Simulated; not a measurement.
# BrI2NLi6, r2SCAN: a self-consistent calculation at fixed positions

Program: an electronic-structure code (development build), plane waves with its own PAW datasets. The cell is disordered. It was generated, and needn't be a real material.

## Input

Lengths are in Å, energies in eV and positions fractional. Keys for the starting density, mixing and convergence are left out.

```yaml
crystal:
  lattice:
    - [4.55957, 0.267528, 0.361228]
    - [0.238253, 7.832609, 0.190325]
    - [-1.485889, -0.024777, 5.717509]
  atoms:
    - { symbol: Br, position: [0.579909, 0.594091, 0.633815] }
    - { symbol: I, position: [0.874811, 0.322903, 0.030356] }
    - { symbol: I, position: [0.460526, 0.236945, 0.323628] }
    - { symbol: "N", position: [0.382731, 0.253248, 0.824411] }
    - { symbol: Li, position: [0.298442, 0.557446, 0.990231] }
    - { symbol: Li, position: [0.130888, 0.776325, 0.328909] }
    - { symbol: Li, position: [0.234606, 0.998143, 0.996848] }
    - { symbol: Li, position: [0.019972, 0.11516, 0.555514] }
    - { symbol: Li, position: [0.058514, 0.459219, 0.502402] }
    - { symbol: Li, position: [0.56461, 0.934865, 0.636751] }
kpoints:
  mp_grid: { grid: [4, 3, 3], shift: [0.0, 0.0, 0.0] }
magnetization:
  spin_polarized: false
scf:
  occupations: { method: fermi_dirac }
  lower_state_search: "off"
hamiltonian:
  pseudopotentials: { kind: paw }
  xc: r2scan
basis:
  ecutwfc: 500
```

## Result

- Free energy: -19463.4760 eV per cell, -1946.3476 eV per atom (its zero depends on the PAW datasets)
- Energy extrapolated to zero smearing: -19463.4038 eV per cell
- Valence electrons: 64
- k-points at the start of the run: 19
- Spin: not polarised

Electrons near each atom are the smooth valence density's integral over a sphere (radii in Å: Br 1.40, I 1.40, N 1.02, Li 1.40). The spheres may overlap, only waves up to 11 Å⁻¹ are summed, and the values aren't ionic charges.

| Atom | Electrons |
|---|---|
| Br 1 | 6.16 |
| I 2 | 15.15 |
| I 3 | 15.21 |
| N 4 | 4.44 |
| Li 5 | 2.49 |
| Li 6 | 2.45 |
| Li 7 | 2.55 |
| Li 8 | 2.65 |
| Li 9 | 2.60 |
| Li 10 | 2.47 |

Long-wave Fourier components of the smooth valence density, as its integral over the cell times exp(-iG·r), in electrons:

| h k l | d, Å | Re | Im |
|---|---|---|---|
| 0 1 0 | 7.803 | -8.23 | -28.6 |
| 0 0 1 | 5.815 | 3.55 | -6.60 |
| 0 1 1 | 4.726 | -15.1 | -9.72 |
| 0 1 -1 | 4.601 | 6.10 | -7.01 |
| 1 0 0 | 4.492 | -7.54 | -0.77 |
| 1 1 0 | 4.061 | -0.26 | -1.42 |
| 1 0 -1 | 3.902 | 13.0 | 2.83 |
| 0 2 0 | 3.902 | -16.9 | 3.86 |
| 1 -1 0 | 3.744 | -4.96 | -8.38 |
| 1 1 -1 | 3.582 | -3.38 | -11.0 |
| 1 -1 -1 | 3.406 | -1.19 | -1.34 |
| 1 0 1 | 3.286 | 8.42 | 5.48 |
| 0 2 1 | 3.283 | -0.31 | 21.1 |
| 0 2 -1 | 3.199 | -4.97 | -1.45 |

This state isn't known to be the ground state.
